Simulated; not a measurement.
# C3N2Al6, PBE: a self-consistent calculation at fixed positions

Program: an electronic-structure code (development build), plane waves with its own PAW datasets. The cell is strained, with displaced atoms. It was generated, and needn't be a real material.

## Input

Lengths are in Å, energies in eV and positions fractional. Keys for the starting density, mixing and convergence are left out.

```yaml
crystal:
  lattice:
    - [1.61447, 2.69301, 0.008725]
    - [-1.58503, 2.676013, 0.008994]
    - [-0.010919, -1.747645, 13.569121]
  atoms:
    - { symbol: C, position: [0.85782, 0.888454, 0.599233] }
    - { symbol: "N", position: [0.244167, 0.260257, 0.775829] }
    - { symbol: Al, position: [0.924171, 0.918361, 0.743698] }
    - { symbol: "N", position: [0.740934, 0.712323, 0.217172] }
    - { symbol: Al, position: [0.327018, 0.304805, 0.925523] }
    - { symbol: Al, position: [0.807359, 0.783897, 0.419633] }
    - { symbol: Al, position: [0.069772, 0.080246, 0.253075] }
    - { symbol: C, position: [0.980251, 0.011488, 0.007639] }
    - { symbol: Al, position: [0.175904, 0.194112, 0.571789] }
    - { symbol: C, position: [0.154058, 0.124296, 0.401324] }
    - { symbol: Al, position: [0.718363, 0.687778, 0.07505] }
kpoints:
  mp_grid: { grid: [6, 7, 2], shift: [0.5, 0.0, 0.0] }
magnetization:
  spin_polarized: false
scf:
  occupations: { method: fermi_dirac }
  lower_state_search: "off"
hamiltonian:
  pseudopotentials: { kind: paw }
  xc: pbe
basis:
  ecutwfc: 420
```

## Result

- Free energy: -4748.8640 eV per cell, -431.7149 eV per atom (its zero depends on the PAW datasets)
- Energy extrapolated to zero smearing: -4748.8340 eV per cell
- Valence electrons: 40
- k-points at the start of the run: 42
- Spin: not polarised

Electrons near each atom are the smooth valence density's integral over a sphere (radii in Å: C 1.06, N 1.02, Al 1.40). The spheres may overlap, only waves up to 11 Å⁻¹ are summed, and the values aren't ionic charges.

| Atom | Electrons |
|---|---|
| C 1 | 4.24 |
| N 2 | 5.12 |
| Al 3 | 3.53 |
| N 4 | 5.15 |
| Al 5 | 2.62 |
| Al 6 | 3.53 |
| Al 7 | 3.39 |
| C 8 | 4.06 |
| Al 9 | 3.47 |
| C 10 | 4.27 |
| Al 11 | 3.06 |

Long-wave Fourier components of the smooth valence density, as its integral over the cell times exp(-iG·r), in electrons:

| h k l | d, Å | Re | Im |
|---|---|---|---|
| 0 0 1 | 13.575 | -0.92 | -0.28 |
| 0 0 2 | 6.787 | -1.89 | -0.72 |
| 0 0 3 | 4.525 | 1.18 | -0.84 |
| 0 0 4 | 3.394 | 4.23 | -0.02 |
| 1 0 0 | 2.756 | 5.73 | 0.28 |
| 1 0 -1 | 2.735 | -5.01 | 0.34 |
| 0 1 0 | 2.730 | 5.24 | -0.36 |
| 0 0 5 | 2.715 | 12.2 | 0.04 |
| 0 1 -1 | 2.710 | -5.80 | -0.46 |
| 1 1 -1 | 2.677 | 5.47 | 0.00 |
| 1 0 1 | 2.667 | 3.96 | 0.81 |
| 1 1 0 | 2.663 | -5.01 | -0.71 |
| 0 1 1 | 2.644 | 3.49 | 0.62 |
| 1 0 -2 | 2.613 | -3.12 | 0.64 |

This state isn't known to be the ground state.
